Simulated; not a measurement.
# Cd6Sc2, r2SCAN: a self-consistent calculation at fixed positions

Program: an electronic-structure code (development build), plane waves with its own PAW datasets. The cell is a crystal's, with a point defect. It was generated, and needn't be a real material.

## Input

Lengths are in Å, energies in eV and positions fractional. Keys for the starting density, mixing and convergence are left out.

```yaml
crystal:
  lattice:
    - [3.253771, 5.717879, 0.020625]
    - [-3.331526, 5.762772, -0.00919]
    - [0.022858, 0.005061, 4.861579]
  atoms:
    - { symbol: Cd, position: [0.313215, 0.344313, 0.257166] }
    - { symbol: Sc, position: [0.660324, 0.687508, 0.760638] }
    - { symbol: Cd, position: [0.817345, 0.834238, 0.250374] }
    - { symbol: Cd, position: [0.146825, 0.703048, 0.758135] }
    - { symbol: Cd, position: [0.33405, 0.815321, 0.253594] }
    - { symbol: Cd, position: [0.182696, 0.168767, 0.748204] }
    - { symbol: Sc, position: [0.84701, 0.340353, 0.254355] }
    - { symbol: Cd, position: [0.65399, 0.201908, 0.73528] }
kpoints:
  mp_grid: { grid: [3, 3, 4], shift: [0.0, 0.5, 0.0] }
magnetization:
  spin_polarized: false
scf:
  occupations: { method: fermi_dirac, width: 0.1135 }
  lower_state_search: "off"
hamiltonian:
  pseudopotentials: { kind: paw }
  xc: r2scan
basis:
  ecutwfc: 500
```

## Result

- Free energy: -53891.1084 eV per cell, -6736.3886 eV per atom (its zero depends on the PAW datasets)
- Energy extrapolated to zero smearing: -53891.0049 eV per cell
- Valence electrons: 142
- k-points at the start of the run: 19
- Spin: not polarised

Electrons near each atom are the smooth valence density's integral over a sphere (radii in Å: Cd 1.40, Sc 1.40). The spheres may overlap, only waves up to 11 Å⁻¹ are summed, and the values aren't ionic charges.

| Atom | Electrons |
|---|---|
| Cd 1 | 18.70 |
| Sc 2 | 9.39 |
| Cd 3 | 18.77 |
| Cd 4 | 18.70 |
| Cd 5 | 18.76 |
| Cd 6 | 18.76 |
| Sc 7 | 9.37 |
| Cd 8 | 18.74 |

Long-wave Fourier components of the smooth valence density, as its integral over the cell times exp(-iG·r), in electrons:

| h k l | d, Å | Re | Im |
|---|---|---|---|
| 0 1 0 | 5.746 | 6.47 | 2.16 |
| 1 1 0 | 5.740 | -0.51 | 13.1 |
| 1 0 0 | 5.678 | -0.25 | -15.9 |
| 0 0 1 | 4.861 | -1.74 | -0.08 |
| 0 1 -1 | 3.724 | -15.4 | -0.31 |
| 1 1 1 | 3.714 | -0.43 | 9.58 |
| 1 0 1 | 3.709 | 1.28 | 5.61 |
| 1 1 -1 | 3.706 | -0.54 | -11.3 |
| 0 1 1 | 3.699 | 14.2 | 6.50 |
| 1 0 -1 | 3.677 | 1.19 | -6.55 |
| 1 2 0 | 3.328 | -0.41 | 2.84 |
| 1 -1 0 | 3.292 | 1.14 | -3.05 |
| 2 1 0 | 3.289 | -15.0 | 0.82 |
| 0 2 0 | 2.873 | -55.4 | 8.43 |

This state isn't known to be the ground state.
